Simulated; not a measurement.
# Sm2Cs2Se6Zn2, PBE: a self-consistent calculation at fixed positions

Program: an electronic-structure code (development build), plane waves with its own PAW datasets. The cell is disordered. It was generated, and needn't be a real material.

## Input

Lengths are in Å, energies in eV and positions fractional. Keys for the starting density, mixing and convergence are left out.

```yaml
crystal:
  lattice:
    - [7.093428, 0.674953, -1.355852]
    - [-1.522118, 7.191401, -0.458839]
    - [-0.387445, -1.032813, 7.706613]
  atoms:
    - { symbol: Sm, position: [0.061338, 0.001255, 0.949906] }
    - { symbol: Sm, position: [0.369889, 0.559813, 0.828041] }
    - { symbol: Cs, position: [0.653241, 0.727482, 0.50049] }
    - { symbol: Cs, position: [0.181746, 0.063916, 0.500858] }
    - { symbol: Se, position: [0.447105, 0.204677, 0.951589] }
    - { symbol: Se, position: [0.848576, 0.757117, 0.148956] }
    - { symbol: Se, position: [0.772085, 0.403738, 0.162226] }
    - { symbol: Se, position: [0.816577, 0.298921, 0.597572] }
    - { symbol: Se, position: [0.05557, 0.502416, 0.463599] }
    - { symbol: Se, position: [0.226735, 0.703974, 0.170256] }
    - { symbol: Zn, position: [0.632913, 0.935105, 0.927923] }
    - { symbol: Zn, position: [0.510469, 0.255246, 0.309326] }
kpoints:
  mp_grid: { grid: [3, 3, 3], shift: [0.5, 0.0, 0.0] }
magnetization:
  spin_polarized: false
scf:
  occupations: { method: fermi_dirac }
  lower_state_search: "off"
hamiltonian:
  pseudopotentials: { kind: paw }
  xc: pbe
basis:
  ecutwfc: 420
```

## Result

- Free energy: -67278.1453 eV per cell, -5606.5121 eV per atom (its zero depends on the PAW datasets)
- Energy extrapolated to zero smearing: -67277.2152 eV per cell
- Valence electrons: 170
- k-points at the start of the run: 14
- Spin: not polarised

Electrons near each atom are the smooth valence density's integral over a sphere (radii in Å: Sm 1.40, Cs 1.40, Se 1.40, Zn 1.40). The spheres may overlap, only waves up to 11 Å⁻¹ are summed, and the values aren't ionic charges.

| Atom | Electrons |
|---|---|
| Sm 1 | 13.65 |
| Sm 2 | 13.63 |
| Cs 3 | 6.70 |
| Cs 4 | 6.70 |
| Se 5 | 15.08 |
| Se 6 | 14.94 |
| Se 7 | 14.89 |
| Se 8 | 14.82 |
| Se 9 | 14.86 |
| Se 10 | 14.88 |
| Zn 11 | 11.18 |
| Zn 12 | 11.04 |

Long-wave Fourier components of the smooth valence density, as the integral over the cell of the density times exp(-iG·r), in electrons:

| h k l | d, Å | Re | Im |
|---|---|---|---|
| 0 0 1 | 7.373 | 22.7 | -17.0 |
| 0 1 0 | 7.160 | -14.5 | -4.91 |
| 1 0 0 | 6.949 | 2.42 | 8.71 |
| 1 0 -1 | 5.916 | -26.8 | 6.67 |
| 0 1 -1 | 5.790 | 11.4 | 1.87 |
| 1 -1 0 | 5.413 | -15.5 | -18.5 |
| 0 1 1 | 4.664 | 35.1 | 26.7 |
| 1 1 -1 | 4.658 | 0.92 | 15.2 |
| 1 1 0 | 4.648 | 6.82 | 14.4 |
| 1 0 1 | 4.489 | -9.58 | -14.1 |
| 1 -1 -1 | 4.469 | 49.9 | -23.6 |
| 1 -1 1 | 4.264 | -9.51 | -0.74 |
| 1 0 -2 | 3.695 | -14.4 | 26.9 |
| 0 0 2 | 3.686 | 19.5 | -3.61 |

This state isn't known to be the ground state. Spin polarisation was switched off, and a magnetic state may lie much lower.
